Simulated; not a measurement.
# Mo2Te4, a composed functional: a self-consistent calculation at fixed positions

Program: an electronic-structure code (development build), plane waves with its own PAW datasets. The cell is strained, with displaced atoms. It was generated, and needn't be a real material.

## Input

Lengths are in Å, energies in eV and positions fractional. Keys for the starting density, mixing and convergence are left out.

```yaml
crystal:
  lattice:
    - [1.731533, 3.053406, 0.045059]
    - [-1.757083, 3.068157, 0.054992]
    - [-0.039453, 0.229429, 14.140564]
  atoms:
    - { symbol: Mo, position: [0.340588, 0.369767, 0.250928], spin: 2.0 }
    - { symbol: Mo, position: [0.660186, 0.636249, 0.750776], spin: 2.0 }
    - { symbol: Te, position: [0.359666, 0.327623, 0.621728] }
    - { symbol: Te, position: [0.689769, 0.665234, 0.120904] }
    - { symbol: Te, position: [0.334512, 0.317014, 0.875748] }
    - { symbol: Te, position: [0.660827, 0.659954, 0.379645] }
kpoints:
  mp_grid: { grid: [4, 4, 1], shift: [0, 0, 0] }
magnetization:
  spin_polarized: true
scf:
  occupations: { method: gaussian, width: 0.0116 }
hamiltonian:
  pseudopotentials: { kind: paw }
  xc: { exchange: pbe, correlation: pbe, exx: { coeff: 0.377 } }
basis:
  ecutwfc: 420
```

## Result

The hybrid ran on the mesh above. Its free energy and density were then corrected to a 6×6×2 mesh, by adding the change that a PBE run showed between the two meshes.

- Free energy: -37859.6785 eV per cell, -6309.9464 eV per atom (its zero depends on the PAW datasets)
- Valence electrons: 92
- k-points at the start of the run: 10
- Spin: collinear, with every site's spin moment under 0.01 μB

Electrons near each atom are the smooth valence density's integral over a sphere (radii in Å: Mo 1.40, Te 1.40). The spheres may overlap, only waves up to 11 Å⁻¹ are summed, and the values aren't ionic charges.

| Atom | Electrons |
|---|---|
| Mo 1 | 12.61 |
| Mo 2 | 12.66 |
| Te 3 | 14.20 |
| Te 4 | 14.19 |
| Te 5 | 14.24 |
| Te 6 | 14.20 |

Long-wave Fourier components of the smooth valence density, as its integral over the cell times exp(-iG·r), in electrons:

| h k l | d, Å | Re | Im |
|---|---|---|---|
| 0 0 1 | 14.135 | -0.22 | 0.33 |
| 0 0 2 | 7.067 | -22.5 | 0.27 |
| 0 0 3 | 4.712 | -0.50 | -0.75 |
| 0 0 4 | 3.534 | -24.5 | -0.91 |
| 1 1 0 | 3.059 | -23.4 | 0.51 |
| 0 1 0 | 3.041 | -28.7 | -0.66 |
| 1 0 0 | 3.020 | -27.6 | 1.37 |
| 1 1 1 | 3.011 | -10.0 | -0.03 |
| 0 1 1 | 2.986 | 12.0 | 1.24 |
| 1 1 -1 | 2.970 | 4.99 | -0.20 |
| 0 1 -1 | 2.961 | -10.6 | -1.13 |
| 1 0 1 | 2.960 | 11.2 | -1.54 |
| 1 0 -1 | 2.946 | -7.12 | 1.70 |
| 1 1 2 | 2.842 | 4.98 | -0.67 |

This state isn't known to be the ground state.
